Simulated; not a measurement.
# Mn2Br6Rb2, a composed functional: a self-consistent calculation at fixed positions

Program: an electronic-structure code (development build), plane waves with its own PAW datasets. The cell is a slab in vacuum. It was generated, and needn't be a real material.

## Input

Lengths are in Å, energies in eV and positions fractional. Keys for the starting density, mixing and convergence are left out.

```yaml
crystal:
  lattice:
    - [7.605101, 0.0, 0.0]
    - [3.811455, -6.745807, 0.0]
    - [0.0, 0.0, 21.9326892]
  atoms:
    - { symbol: Mn, position: [0.017903, 0.960337, 0.38754938] }
    - { symbol: Mn, position: [0.00652, 0.978975, 0.52777102] }
    - { symbol: Br, position: [0.173414, 0.124349, 0.47052888] }
    - { symbol: Br, position: [0.318306, 0.852206, 0.60161421] }
    - { symbol: Br, position: [0.197422, 0.650678, 0.44607077] }
    - { symbol: Br, position: [0.873429, 0.80378, 0.61245063] }
    - { symbol: Br, position: [0.681213, 0.155095, 0.45456294] }
    - { symbol: Br, position: [0.852535, 0.341359, 0.59366949] }
    - { symbol: Rb, position: [0.323954, 0.345936, 0.59795801] }
    - { symbol: Rb, position: [0.664558, 0.624521, 0.4706534] }
kpoints:
  mp_grid: { grid: [3, 3, 1], shift: [0.0, 0.5, 0.0] }
magnetization:
  spin_polarized: false
scf:
  occupations: { method: fermi_dirac }
  lower_state_search: "off"
hamiltonian:
  pseudopotentials: { kind: paw }
  xc:
    exchange: { pbe: { weight: 1.0, kappa: 0.772, mu: 0.2708 } }
    correlation: lyp
efield:
  axis: 3
  dipole_correction: true
  amplitude: -0.246
basis:
  ecutwfc: 420
```

## Result

- Free energy: -31281.8253 eV per cell, -3128.1825 eV per atom (its zero depends on the PAW datasets)
- Energy extrapolated to zero smearing: -31281.5293 eV per cell
- Valence electrons: 90
- k-points at the start of the run: 5
- Spin: not polarised

Electrons near each atom are the smooth valence density's integral over a sphere (radii in Å: Mn 1.40, Br 1.40, Rb 1.40). The spheres may overlap, only waves up to 11 Å⁻¹ are summed, and the values aren't ionic charges.

| Atom | Electrons |
|---|---|
| Mn 1 | 13.95 |
| Mn 2 | 14.03 |
| Br 3 | 6.07 |
| Br 4 | 6.00 |
| Br 5 | 6.06 |
| Br 6 | 5.98 |
| Br 7 | 6.03 |
| Br 8 | 6.00 |
| Rb 9 | 7.41 |
| Rb 10 | 7.42 |

Long-wave Fourier components of the smooth valence density, as its integral over the cell times exp(-iG·r), in electrons:

| h k l | d, Å | Re | Im |
|---|---|---|---|
| 0 0 1 | 21.933 | -78.2 | 3.57 |
| 0 0 2 | 10.966 | 48.7 | -4.58 |
| 0 0 3 | 7.311 | -15.1 | 2.40 |
| 0 1 0 | 6.746 | 23.8 | 5.48 |
| 1 1 0 | 6.629 | 28.7 | 1.10 |
| 1 0 0 | 6.621 | 27.6 | -4.11 |
| 0 1 1 | 6.448 | -18.6 | -10.7 |
| 0 1 -1 | 6.448 | -22.4 | 2.32 |
| 1 1 1 | 6.345 | -24.4 | -8.37 |
| 1 1 -1 | 6.345 | -26.0 | 8.51 |
| 1 0 1 | 6.339 | -23.1 | -1.50 |
| 1 0 -1 | 6.339 | -23.8 | 7.89 |
| 0 1 2 | 5.746 | 8.99 | 10.1 |
| 0 1 -2 | 5.746 | 15.7 | -7.78 |

This state isn't known to be the ground state.
